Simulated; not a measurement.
# Sn2Te2Rb3, PBE: a self-consistent calculation at fixed positions

Program: an electronic-structure code (development build), plane waves with its own PAW datasets. The cell is a known structure type with other elements put in, then strained and with its atoms displaced. It was generated, and needn't be a real material.

## Input

Lengths are in Å, energies in eV and positions fractional. Keys for the starting density, mixing and convergence are left out.

```yaml
crystal:
  lattice:
    - [0.052785, 0.0011, 5.75748]
    - [4.985568, 0.057102, 0.047671]
    - [2.592969, 11.619502, -2.852702]
  atoms:
    - { symbol: Sn, position: [0.346809, 0.703017, 0.703357] }
    - { symbol: Sn, position: [0.6482, 0.384888, 0.29495] }
    - { symbol: Te, position: [0.420329, 0.049478, 0.865169] }
    - { symbol: Te, position: [0.519985, 0.98529, 0.127969] }
    - { symbol: Rb, position: [0.020933, 0.507995, 0.991918] }
    - { symbol: Rb, position: [0.142974, 0.803262, 0.369365] }
    - { symbol: Rb, position: [0.802888, 0.133495, 0.641553] }
kpoints:
  mp_grid: { grid: [3, 4, 2], shift: [0.5, 0.5, 0.0] }
magnetization:
  spin_polarized: false
scf:
  occupations: { method: fermi_dirac }
  lower_state_search: "off"
hamiltonian:
  pseudopotentials: { kind: paw }
  xc: pbe
basis:
  ecutwfc: 420
```

## Result

- Free energy: -35812.4225 eV per cell, -5116.0604 eV per atom (its zero depends on the PAW datasets)
- Energy extrapolated to zero smearing: -35812.3358 eV per cell
- Valence electrons: 87
- k-points at the start of the run: 12
- Spin: not polarised

Electrons near each atom are the smooth valence density's integral over a sphere (radii in Å: Sn 1.40, Te 1.40, Rb 1.40). The spheres may overlap, only waves up to 11 Å⁻¹ are summed, and the values aren't ionic charges.

| Atom | Electrons |
|---|---|
| Sn 1 | 12.13 |
| Sn 2 | 12.07 |
| Te 3 | 14.07 |
| Te 4 | 14.03 |
| Rb 5 | 7.44 |
| Rb 6 | 7.45 |
| Rb 7 | 7.46 |

Long-wave Fourier components of the smooth valence density, as its integral over the cell times exp(-iG·r), in electrons:

| h k l | d, Å | Re | Im |
|---|---|---|---|
| 0 0 1 | 11.589 | 10.6 | 1.21 |
| 0 0 2 | 5.795 | -17.2 | 0.51 |
| 1 0 0 | 5.587 | -25.5 | -4.81 |
| 1 0 -1 | 5.587 | -26.1 | -4.28 |
| 0 1 1 | 4.895 | 4.38 | 2.70 |
| 0 1 0 | 4.850 | 13.4 | 2.12 |
| 1 0 1 | 4.616 | 4.31 | -3.88 |
| 1 0 -2 | 4.616 | 9.14 | -4.85 |
| 0 1 2 | 4.231 | 4.79 | -6.85 |
| 0 1 -1 | 4.146 | 14.6 | -9.10 |
| 0 0 3 | 3.863 | 11.5 | -1.04 |
| 1 1 0 | 3.803 | 1.15 | -1.96 |
| 1 -1 -1 | 3.734 | 3.11 | 0.41 |
| 1 1 1 | 3.632 | -28.8 | -1.77 |

This state isn't known to be the ground state.
